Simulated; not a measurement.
# SiF5, PBE: a self-consistent calculation at fixed positions

Program: an electronic-structure code (development build), plane waves with its own PAW datasets. The cell is a known structure type with other elements put in, then strained and with its atoms displaced. It was generated, and needn't be a real material.

## Input

Lengths are in Å, energies in eV and positions fractional. Keys for the starting density, mixing and convergence are left out.

```yaml
crystal:
  lattice:
    - [-0.136887, 0.064416, 4.253522]
    - [3.08219, -3.099242, 1.979995]
    - [3.164263, 3.044429, -2.179598]
  atoms:
    - { symbol: Si, position: [0.984326, 0.989131, 0.97701] }
    - { symbol: F, position: [0.091762, 0.177, 0.397608] }
    - { symbol: F, position: [0.311771, 0.575522, 0.195654] }
    - { symbol: F, position: [0.846791, 0.819794, 0.596224] }
    - { symbol: F, position: [0.779965, 0.396182, 0.875089] }
    - { symbol: F, position: [0.540379, 0.005526, 0.052885] }
kpoints:
  mp_grid: { grid: [5, 4, 4], shift: [0.5, 0.0, 0.0] }
magnetization:
  spin_polarized: false
scf:
  occupations: { method: fermi_dirac }
  lower_state_search: "off"
hamiltonian:
  pseudopotentials: { kind: paw }
  xc: pbe
basis:
  ecutwfc: 420
```

## Result

- Free energy: -4674.1111 eV per cell, -779.0185 eV per atom (its zero depends on the PAW datasets)
- Energy extrapolated to zero smearing: -4673.9865 eV per cell
- Valence electrons: 39
- k-points at the start of the run: 42
- Spin: not polarised

Electrons near each atom are the smooth valence density's integral over a sphere (radii in Å: Si 1.40, F 0.96). The spheres may overlap, only waves up to 11 Å⁻¹ are summed, and the values aren't ionic charges.

| Atom | Electrons |
|---|---|
| Si 1 | 3.51 |
| F 2 | 6.49 |
| F 3 | 6.47 |
| F 4 | 6.60 |
| F 5 | 6.57 |
| F 6 | 6.59 |

Long-wave Fourier components of the smooth valence density, as its integral over the cell times exp(-iG·r), in electrons:

| h k l | d, Å | Re | Im |
|---|---|---|---|
| 0 1 0 | 4.435 | 2.81 | -0.99 |
| 0 0 1 | 4.364 | 3.87 | -3.42 |
| 1 0 -1 | 3.618 | 2.50 | -1.46 |
| 1 0 0 | 3.553 | 2.61 | 3.57 |
| 1 1 -1 | 3.457 | 0.63 | 1.37 |
| 1 1 0 | 3.410 | -1.08 | -0.26 |
| 0 1 1 | 3.118 | -3.77 | -2.14 |
| 0 1 -1 | 3.103 | -1.47 | -1.55 |
| 1 -1 -1 | 2.420 | -22.4 | -0.57 |
| 1 -1 0 | 2.397 | 0.37 | 4.18 |
| 1 0 -2 | 2.366 | 0.50 | -1.17 |
| 1 1 -2 | 2.316 | -21.4 | -5.32 |
| 1 0 1 | 2.312 | -19.3 | 4.67 |
| 1 2 -1 | 2.278 | 1.40 | 1.32 |

This state isn't known to be the ground state.
